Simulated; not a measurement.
# O4Ta4Cu4, r2SCAN: a self-consistent calculation at fixed positions

Program: an electronic-structure code (development build), plane waves with its own PAW datasets. The cell is a known structure type with other elements put in, then strained and with its atoms displaced. It was generated, and needn't be a real material.

## Input

Lengths are in Å, energies in eV and positions fractional. Keys for the starting density, mixing and convergence are left out.

```yaml
crystal:
  lattice:
    - [-0.013591, -0.003327, 4.434264]
    - [4.146936, -4.134931, 2.207385]
    - [4.189954, 4.164357, -2.233198]
  atoms:
    - { symbol: O, position: [0.743089, 0.176159, 0.171156] }
    - { symbol: O, position: [0.065228, 0.180078, 0.822292] }
    - { symbol: O, position: [0.749495, 0.816601, 0.819836] }
    - { symbol: O, position: [0.422561, 0.823163, 0.180996] }
    - { symbol: Ta, position: [0.247541, 0.177697, 0.184384] }
    - { symbol: Ta, position: [0.569526, 0.173168, 0.804171] }
    - { symbol: Ta, position: [0.248416, 0.810738, 0.813769] }
    - { symbol: Ta, position: [0.919482, 0.824152, 0.173761] }
    - { symbol: Cu, position: [0.880908, 0.211869, 0.501025], spin: 1.0 }
    - { symbol: Cu, position: [0.912976, 0.499096, 0.806153], spin: 1.0 }
    - { symbol: Cu, position: [0.60488, 0.79654, 0.496682], spin: 1.0 }
    - { symbol: Cu, position: [0.606864, 0.496559, 0.201785], spin: 1.0 }
kpoints:
  mp_grid: { grid: [5, 3, 3], shift: [0.5, 0.0, 0.5] }
magnetization:
  spin_polarized: true
scf:
  occupations: { method: fermi_dirac, width: 0.0162 }
hamiltonian:
  pseudopotentials: { kind: paw }
  xc: r2scan
basis:
  ecutwfc: 500
```

## Result

- Free energy: -68567.3493 eV per cell, -5713.9458 eV per atom (its zero depends on the PAW datasets)
- Energy extrapolated to zero smearing: -68567.3457 eV per cell
- Valence electrons: 152
- k-points at the start of the run: 23
- Spin: collinear, with every site's spin moment under 0.01 μB

Electrons near each atom are the smooth valence density's integral over a sphere (radii in Å: O 0.95, Ta 1.40, Cu 1.40). The spheres may overlap, only waves up to 11 Å⁻¹ are summed, and the values aren't ionic charges.

| Atom | Electrons |
|---|---|
| O 1 | 5.90 |
| O 2 | 5.89 |
| O 3 | 5.93 |
| O 4 | 5.91 |
| Ta 5 | 11.25 |
| Ta 6 | 11.24 |
| Ta 7 | 11.20 |
| Ta 8 | 11.34 |
| Cu 9 | 19.09 |
| Cu 10 | 19.29 |
| Cu 11 | 19.20 |
| Cu 12 | 19.14 |

Long-wave Fourier components of the smooth valence density, as its integral over the cell times exp(-iG·r), in electrons:

| h k l | d, Å | Re | Im |
|---|---|---|---|
| 0 0 1 | 5.901 | 2.45 | 0.19 |
| 0 1 0 | 5.860 | 1.65 | -0.28 |
| 0 1 1 | 4.168 | -9.51 | 0.68 |
| 0 1 -1 | 4.148 | -9.09 | 1.10 |
| 1 0 -1 | 3.925 | 1.19 | -35.4 |
| 1 1 -1 | 3.913 | 1.18 | 32.5 |
| 1 0 0 | 3.908 | 0.11 | 35.4 |
| 1 1 0 | 3.905 | -0.85 | -31.7 |
| 0 0 2 | 2.951 | -21.4 | 0.07 |
| 0 2 0 | 2.930 | -22.0 | 1.22 |
| 1 0 -2 | 2.865 | -0.48 | -4.16 |
| 1 1 -2 | 2.857 | -0.83 | 7.73 |
| 1 -1 -1 | 2.854 | 3.12 | -3.23 |
| 1 1 1 | 2.848 | -2.99 | -6.42 |

This state isn't known to be the ground state.
